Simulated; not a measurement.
# RuAlPr2In2S4O2, r2SCAN: a self-consistent calculation at fixed positions

Program: an electronic-structure code (development build), plane waves with its own PAW datasets. The cell is a stack of two films. It was generated, and needn't be a real material.

## Input

Lengths are in Å, energies in eV and positions fractional. Keys for the starting density, mixing and convergence are left out.

```yaml
crystal:
  lattice:
    - [3.528194, 0.130612, 0.009128]
    - [0.130488, 3.553699, -0.032642]
    - [0.050756, -0.18167, 20.273492]
  atoms:
    - { symbol: Ru, position: [0.89926, 0.550156, 0.087066] }
    - { symbol: Al, position: [0.429892, 0.070485, 0.028593] }
    - { symbol: Pr, position: [0.300341, 0.416343, 0.637666] }
    - { symbol: Pr, position: [0.804813, 0.955018, 0.8011] }
    - { symbol: In, position: [0.318561, 0.403913, 0.194367] }
    - { symbol: In, position: [0.797428, 0.926906, 0.388736] }
    - { symbol: S, position: [0.28407, 0.442715, 0.366044] }
    - { symbol: S, position: [0.778253, 0.945777, 0.218637] }
    - { symbol: S, position: [0.301893, 0.434403, 0.895189] }
    - { symbol: S, position: [0.812056, 0.933594, 0.545629] }
    - { symbol: O, position: [0.31565, 0.918788, 0.717724] }
    - { symbol: O, position: [0.807545, 0.455395, 0.717326] }
kpoints:
  mp_grid: { grid: [5, 5, 1], shift: [0.5, 0.5, 0.5] }
magnetization:
  spin_polarized: false
scf:
  occupations: { method: gaussian, width: 0.0402 }
  lower_state_search: standard
hamiltonian:
  pseudopotentials: { kind: paw }
  xc: r2scan
basis:
  ecutwfc: 500
```

## Result

- Free energy: -36317.8685 eV per cell, -3026.4890 eV per atom (its zero depends on the PAW datasets)
- Energy extrapolated to zero smearing: -36317.8560 eV per cell
- Valence electrons: 107
- k-points at the start of the run: 13
- Spin: not polarised

Electrons near each atom are the smooth valence density's integral over a sphere (radii in Å: Ru 1.40, Al 1.40, Pr 1.40, In 1.40, S 1.32, O 0.95). The spheres may overlap, only waves up to 11 Å⁻¹ are summed, and the values aren't ionic charges.

| Atom | Electrons |
|---|---|
| Ru 1 | 14.92 |
| Al 2 | 1.73 |
| Pr 3 | 10.33 |
| Pr 4 | 10.30 |
| In 5 | 11.61 |
| In 6 | 11.46 |
| S 7 | 5.46 |
| S 8 | 5.51 |
| S 9 | 5.19 |
| S 10 | 5.19 |
| O 11 | 5.64 |
| O 12 | 5.64 |

Long-wave Fourier components of the smooth valence density, as its integral over the cell times exp(-iG·r), in electrons:

| h k l | d, Å | Re | Im |
|---|---|---|---|
| 0 0 1 | 20.271 | 0.53 | -0.46 |
| 0 0 2 | 10.135 | -19.6 | -13.8 |
| 0 0 3 | 6.757 | -0.51 | -19.6 |
| 0 0 4 | 5.068 | -16.3 | 4.06 |
| 0 0 5 | 4.054 | 9.67 | 1.79 |
| 0 1 0 | 3.546 | -9.09 | 1.38 |
| 1 0 0 | 3.521 | 7.24 | 6.55 |
| 0 1 -1 | 3.504 | -13.3 | -7.26 |
| 0 1 1 | 3.482 | -13.2 | 5.70 |
| 1 0 1 | 3.473 | 6.35 | -2.82 |
| 1 0 -1 | 3.466 | 2.61 | 2.61 |
| 0 0 6 | 3.378 | -11.2 | -22.4 |
| 0 1 -2 | 3.366 | 2.09 | -17.8 |
| 1 0 2 | 3.332 | -2.28 | 2.97 |

This state isn't known to be the ground state.
